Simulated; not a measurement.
# S4Nb2Sn2, PBE with spin-orbit coupling: a self-consistent calculation at fixed positions

Program: an electronic-structure code (development build), plane waves with its own PAW datasets. The cell is strained, with displaced atoms. It was generated, and needn't be a real material.

## Input

Lengths are in Å, energies in eV and positions fractional. Keys for the starting density, mixing and convergence are left out.

```yaml
crystal:
  lattice:
    - [3.248678, -0.010597, -0.02822]
    - [-1.633517, 2.857331, -0.013485]
    - [-0.147467, -0.166508, 17.264268]
  atoms:
    - { symbol: S, position: [0.98003, 0.974375, 0.166862] }
    - { symbol: S, position: [0.00567, 0.999832, 0.668307] }
    - { symbol: S, position: [0.054732, 0.022297, 0.346024] }
    - { symbol: S, position: [0.997577, 0.020742, 0.837331] }
    - { symbol: Nb, position: [0.275594, 0.628763, 0.248585], spin: 1, spin_axis: [-0.00854, -0.00964, 0.99992] }
    - { symbol: Nb, position: [0.628521, 0.286845, 0.753196], spin: 1, spin_axis: [-0.00854, -0.00964, 0.99992] }
    - { symbol: Sn, position: [0.96984, 0.98949, 0.999119] }
    - { symbol: Sn, position: [0.961832, 0.953208, 0.502163] }
kpoints:
  mp_grid: { grid: [6, 6, 1], shift: [0.5, 0.5, 0.5] }
magnetization:
  noncollinear: true
  spin_orbit: true
scf:
  occupations: { method: fermi_dirac }
hamiltonian:
  pseudopotentials: { kind: paw_fr }
  xc: pbe
basis:
  ecutwfc: 420
```

## Result

- Free energy: -24773.2982 eV per cell, -3096.6623 eV per atom (its zero depends on the PAW datasets)
- Energy extrapolated to zero smearing: -24773.2479 eV per cell
- Valence electrons: 78
- k-points at the start of the run: 36
- Spin: spinor wavefunctions, with every site's spin moment under 0.01 μB

Electrons near each atom are the smooth valence density's integral over a sphere (radii in Å: S 1.32, Nb 1.40, Sn 1.40). The spheres may overlap, only waves up to 11 Å⁻¹ are summed, and the values aren't ionic charges.

| Atom | Electrons |
|---|---|
| S 1 | 5.69 |
| S 2 | 5.66 |
| S 3 | 5.47 |
| S 4 | 5.67 |
| Nb 5 | 11.71 |
| Nb 6 | 11.90 |
| Sn 7 | 12.11 |
| Sn 8 | 12.12 |

Long-wave Fourier components of the smooth valence density, as the integral over the cell of the density times exp(-iG·r), in electrons:

| h k l | d, Å | Re | Im |
|---|---|---|---|
| 0 0 1 | 17.260 | 0.15 | 0.46 |
| 0 0 2 | 8.630 | -7.94 | 0.62 |
| 0 0 3 | 5.753 | -1.02 | -0.24 |
| 0 0 4 | 4.315 | 29.9 | 0.36 |
| 0 0 5 | 3.452 | 1.90 | 1.18 |
| 0 0 6 | 2.877 | 12.4 | -1.66 |
| 0 1 0 | 2.852 | 18.7 | 0.84 |
| 1 -1 0 | 2.831 | 17.4 | -0.07 |
| 0 1 -1 | 2.822 | -10.9 | -4.74 |
| 1 0 0 | 2.814 | 18.7 | 1.03 |
| 0 1 1 | 2.805 | 11.1 | 1.58 |
| 1 -1 -1 | 2.796 | -9.78 | 1.12 |
| 1 -1 1 | 2.791 | 9.32 | 2.34 |
| 1 0 -1 | 2.789 | 11.0 | 3.25 |

This state isn't known to be the ground state.
